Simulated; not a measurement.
# Os2B4, PBE: a self-consistent calculation at fixed positions

Program: an electronic-structure code (development build), plane waves with its own PAW datasets. The cell is strained, with displaced atoms. It was generated, and needn't be a real material.

## Input

Lengths are in Å, energies in eV and positions fractional. Keys for the starting density, mixing and convergence are left out.

```yaml
crystal:
  lattice:
    - [4.602847, 0.000447, -0.002531]
    - [0.000274, 2.824429, 0.001978]
    - [-0.002213, 0.002821, 4.02627]
  atoms:
    - { symbol: Os, position: [0.23599, 0.234871, 0.164573] }
    - { symbol: Os, position: [0.77956, 0.729092, 0.846013] }
    - { symbol: B, position: [0.083034, 0.286687, 0.634809] }
    - { symbol: B, position: [0.425121, 0.258065, 0.640272] }
    - { symbol: B, position: [0.539112, 0.770325, 0.350571] }
    - { symbol: B, position: [0.929599, 0.726505, 0.347354] }
kpoints:
  mp_grid: { grid: [4, 6, 5], shift: [0.0, 0.5, 0.5] }
magnetization:
  spin_polarized: false
scf:
  occupations: { method: fermi_dirac }
  lower_state_search: "off"
hamiltonian:
  pseudopotentials: { kind: paw }
  xc: pbe
basis:
  ecutwfc: 420
```

## Result

- Free energy: -23392.8255 eV per cell, -3898.8042 eV per atom (its zero depends on the PAW datasets)
- Energy extrapolated to zero smearing: -23392.7997 eV per cell
- Valence electrons: 44
- k-points at the start of the run: 60
- Spin: not polarised

Electrons near each atom are the smooth valence density's integral over a sphere (radii in Å: Os 1.40, B 1.15). The spheres may overlap, only waves up to 11 Å⁻¹ are summed, and the values aren't ionic charges.

| Atom | Electrons |
|---|---|
| Os 1 | 15.77 |
| Os 2 | 15.50 |
| B 3 | 3.83 |
| B 4 | 3.56 |
| B 5 | 3.47 |
| B 6 | 3.63 |

Long-wave Fourier components of the smooth valence density, as the integral over the cell of the density times exp(-iG·r), in electrons:

| h k l | d, Å | Re | Im |
|---|---|---|---|
| 1 0 0 | 4.603 | 3.20 | -0.76 |
| 0 0 1 | 4.026 | 7.54 | -0.61 |
| 1 0 -1 | 3.032 | 14.9 | 0.08 |
| 1 0 1 | 3.029 | -12.0 | 1.54 |
| 0 1 0 | 2.824 | -0.71 | -0.07 |
| 1 1 0 | 2.408 | -15.7 | -0.81 |
| 1 -1 0 | 2.407 | 14.6 | -2.11 |
| 0 1 1 | 2.314 | -8.36 | -0.94 |
| 0 1 -1 | 2.311 | 8.32 | 1.96 |
| 2 0 0 | 2.301 | -10.3 | 1.45 |
| 1 -1 -1 | 2.068 | 3.84 | -0.80 |
| 1 1 1 | 2.067 | -6.14 | -0.28 |
| 1 1 -1 | 2.066 | -3.69 | -0.40 |
| 1 -1 1 | 2.064 | 6.47 | -1.27 |

This state isn't known to be the ground state.
